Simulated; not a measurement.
# GdRh5, a composed functional: a self-consistent calculation at fixed positions

Program: an electronic-structure code (development build), plane waves with its own PAW datasets. The cell matches entry 1523670 of the Crystallography Open Database, at 0.971 times its volume per atom.

## Input

Lengths are in Å, energies in eV and positions fractional. Keys for the starting density, mixing and convergence are left out.

```yaml
crystal:
  lattice:
    - [5.117091, 0.0, 0.0]
    - [-2.558545, 4.431531, 0.0]
    - [0.0, 0.0, 4.263582]
  atoms:
    - { symbol: Gd, position: [0.0, 0.0, 0.0], spin: 7.0 }
    - { symbol: Rh, position: [0.5, 0.0, 0.5], spin: -1.0 }
    - { symbol: Rh, position: [0.5, 0.5, 0.5], spin: 1.0 }
    - { symbol: Rh, position: [0.0, 0.5, 0.5], spin: -1.0 }
    - { symbol: Rh, position: [0.3333, 0.6667, 0.0], spin: 1.0 }
    - { symbol: Rh, position: [0.6666, 0.3333, 0.0], spin: -1.0 }
kpoints:
  mp_grid: { grid: [4, 4, 4], shift: [0, 0, 0] }
magnetization:
  spin_polarized: true
scf:
  occupations: { method: fermi_dirac }
hamiltonian:
  pseudopotentials: { kind: paw }
  xc: { exchange: pbesol, correlation: pbesol, exx: { coeff: 0.37 } }
basis:
  ecutwfc: 420
```

## Result

- Free energy: -41112.2842 eV per cell, -6852.0474 eV per atom (its zero depends on the PAW datasets)
- Energy extrapolated to zero smearing: -41112.2785 eV per cell
- Valence electrons: 103
- k-points at the start of the run: 30
- Spin: collinear
- Total spin moment of the cell: about 7.7 μB

Electrons near each atom are the smooth valence density's integral over a sphere (radii in Å: Gd 1.40, Rh 1.40). The spheres may overlap, only waves up to 11 Å⁻¹ are summed, and the values aren't ionic charges. The spin moments are the program's own, from other spheres that don't overlap.

| Atom | Electrons | Spin moment, μB |
|---|---|---|
| Gd 1 | 15.62 | 7.07 |
| Rh 2 | 16.60 | 0.01 |
| Rh 3 | 16.60 | 0.02 |
| Rh 4 | 16.60 | 0.01 |
| Rh 5 | 16.58 | 0.19 |
| Rh 6 | 16.58 | 0.18 |

Long-wave Fourier components of the smooth valence density, as its integral over the cell times exp(-iG·r), in electrons:

| h k l | d, Å | Re | Im |
|---|---|---|---|
| 1 0 0 | 4.431 | -13.8 | 0.00 |
| 0 1 0 | 4.431 | -13.8 | 0.00 |
| 1 -1 0 | 4.431 | -13.8 | 0.00 |
| 0 0 1 | 4.264 | -0.03 | 0.00 |
| 1 0 1 | 3.072 | 10.5 | 0.00 |
| 1 0 -1 | 3.072 | 10.5 | 0.00 |
| 0 1 1 | 3.072 | 10.5 | 0.00 |
| 0 1 -1 | 3.072 | 10.5 | 0.00 |
| 1 -1 1 | 3.072 | 10.5 | 0.00 |
| 1 -1 -1 | 3.072 | 10.5 | 0.00 |
| 1 1 0 | 2.558 | 17.8 | 0.01 |
| 2 -1 0 | 2.558 | 17.8 | 0.01 |
| 1 -2 0 | 2.558 | 17.8 | 0.01 |
| 2 0 0 | 2.216 | 22.9 | 0.00 |

This state isn't known to be the ground state.
